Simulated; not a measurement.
# K4Se2As2, PBE: a self-consistent calculation at fixed positions

Program: an electronic-structure code (development build), plane waves with its own PAW datasets. The cell is a known structure type with other elements put in, then strained and with its atoms displaced. It was generated, and needn't be a real material.

## Input

Lengths are in Å, energies in eV and positions fractional. Keys for the starting density, mixing and convergence are left out.

```yaml
crystal:
  lattice:
    - [5.086088, 4.305583, 0.03568]
    - [4.991403, -4.192501, 0.060878]
    - [-0.061406, 0.019138, -6.444309]
  atoms:
    - { symbol: K, position: [0.665376, 0.906434, 0.694818] }
    - { symbol: K, position: [0.303346, 0.014252, 0.218871] }
    - { symbol: K, position: [0.974126, 0.711696, 0.317971] }
    - { symbol: K, position: [0.057428, 0.323384, 0.785884] }
    - { symbol: Se, position: [0.495439, 0.473022, 0.950644] }
    - { symbol: Se, position: [0.483903, 0.471421, 0.50024] }
    - { symbol: As, position: [0.205853, 0.759174, 0.771095] }
    - { symbol: As, position: [0.761613, 0.196822, 0.253622] }
kpoints:
  mp_grid: { grid: [3, 3, 3], shift: [0.0, 0.5, 0.5] }
magnetization:
  spin_polarized: false
scf:
  occupations: { method: fermi_dirac, width: 0.0113 }
  lower_state_search: "off"
hamiltonian:
  pseudopotentials: { kind: paw }
  xc: pbe
basis:
  ecutwfc: 420
```

## Result

- Free energy: -26804.3292 eV per cell, -3350.5412 eV per atom (its zero depends on the PAW datasets)
- Energy extrapolated to zero smearing: -26804.3271 eV per cell
- Valence electrons: 98
- k-points at the start of the run: 14
- Spin: not polarised

Electrons near each atom are the smooth valence density's integral over a sphere (radii in Å: K 1.40, Se 1.40, As 1.40). The spheres may overlap, only waves up to 11 Å⁻¹ are summed, and the values aren't ionic charges.

| Atom | Electrons |
|---|---|
| K 1 | 7.83 |
| K 2 | 7.82 |
| K 3 | 7.84 |
| K 4 | 7.84 |
| Se 5 | 14.73 |
| Se 6 | 14.72 |
| As 7 | 13.86 |
| As 8 | 13.78 |

Long-wave Fourier components of the smooth valence density, as its integral over the cell times exp(-iG·r), in electrons:

| h k l | d, Å | Re | Im |
|---|---|---|---|
| 1 0 0 | 6.568 | -16.1 | -3.48 |
| 0 0 1 | 6.443 | -1.74 | 4.57 |
| 0 1 0 | 6.424 | -14.7 | -0.25 |
| 1 1 0 | 5.037 | 34.7 | 11.0 |
| 1 0 -1 | 4.617 | -15.9 | -2.51 |
| 0 1 -1 | 4.588 | 15.9 | 6.97 |
| 1 0 1 | 4.582 | 16.7 | -7.55 |
| 0 1 1 | 4.511 | -15.8 | -13.3 |
| 1 -1 0 | 4.248 | 0.82 | -1.82 |
| 1 1 -1 | 4.006 | 1.33 | -5.05 |
| 1 1 1 | 3.932 | 3.22 | -7.31 |
| 1 -1 1 | 3.557 | -15.0 | 4.19 |
| 1 -1 -1 | 3.537 | 10.7 | -5.64 |
| 2 0 0 | 3.284 | 5.43 | -4.34 |

This state isn't known to be the ground state.
